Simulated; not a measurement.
# N4Ta2, r2SCAN: a self-consistent calculation at fixed positions

Program: an electronic-structure code (development build), plane waves with its own PAW datasets. The cell is a known structure type with other elements put in, at an estimated volume. It was generated, and needn't be a real material.

## Input

Lengths are in Å, energies in eV and positions fractional. Keys for the starting density, mixing and convergence are left out.

```yaml
crystal:
  lattice:
    - [0.0, 3.235764, 3.235764]
    - [3.235764, 0.0, 3.235764]
    - [3.235764, 3.235764, 0.0]
  atoms:
    - { symbol: "N", position: [0.625, 0.625, 0.625] }
    - { symbol: "N", position: [0.125, 0.625, 0.625] }
    - { symbol: "N", position: [0.625, 0.625, 0.125] }
    - { symbol: "N", position: [0.625, 0.125, 0.625] }
    - { symbol: Ta, position: [0.0, 0.0, 0.0] }
    - { symbol: Ta, position: [0.25, 0.25, 0.25] }
kpoints:
  mp_grid: { grid: [5, 5, 5], shift: [0.0, 0.0, 0.0] }
magnetization:
  spin_polarized: false
scf:
  occupations: { method: fermi_dirac }
  lower_state_search: "off"
hamiltonian:
  pseudopotentials: { kind: paw }
  xc: r2scan
basis:
  ecutwfc: 500
```

## Result

- Free energy: -21414.4696 eV per cell, -3569.0783 eV per atom (its zero depends on the PAW datasets)
- Energy extrapolated to zero smearing: -21414.3928 eV per cell
- Valence electrons: 46
- k-points at the start of the run: 10
- Spin: not polarised

Electrons near each atom are the smooth valence density's integral over a sphere (radii in Å: N 1.02, Ta 1.40). The spheres may overlap, only waves up to 11 Å⁻¹ are summed, and the values aren't ionic charges.

| Atom | Electrons |
|---|---|
| N 1 | 4.42 |
| N 2 | 4.42 |
| N 3 | 4.42 |
| N 4 | 4.42 |
| Ta 5 | 11.04 |
| Ta 6 | 11.04 |

Long-wave Fourier components of the smooth valence density, as its integral over the cell times exp(-iG·r), in electrons:

| h k l | d, Å | Re | Im |
|---|---|---|---|
| 0 0 1 | 3.736 | 2.73 | -2.73 |
| 0 1 0 | 3.736 | 2.73 | -2.73 |
| 1 0 0 | 3.736 | 2.73 | -2.73 |
| 1 1 1 | 3.736 | 2.73 | 2.73 |
| 0 1 -1 | 2.288 | 8.79 | 0.00 |
| 1 0 -1 | 2.288 | 8.79 | 0.00 |
| 1 1 2 | 2.288 | 8.79 | 0.00 |
| 1 2 1 | 2.288 | 8.79 | 0.00 |
| 1 -1 0 | 2.288 | 8.79 | 0.00 |
| 2 1 1 | 2.288 | 8.79 | 0.00 |
| 1 1 -1 | 1.951 | 5.92 | -5.92 |
| 1 2 0 | 1.951 | 5.92 | 5.92 |
| 2 1 0 | 1.951 | 5.92 | 5.92 |
| 2 2 1 | 1.951 | 5.92 | -5.92 |

This state isn't known to be the ground state.
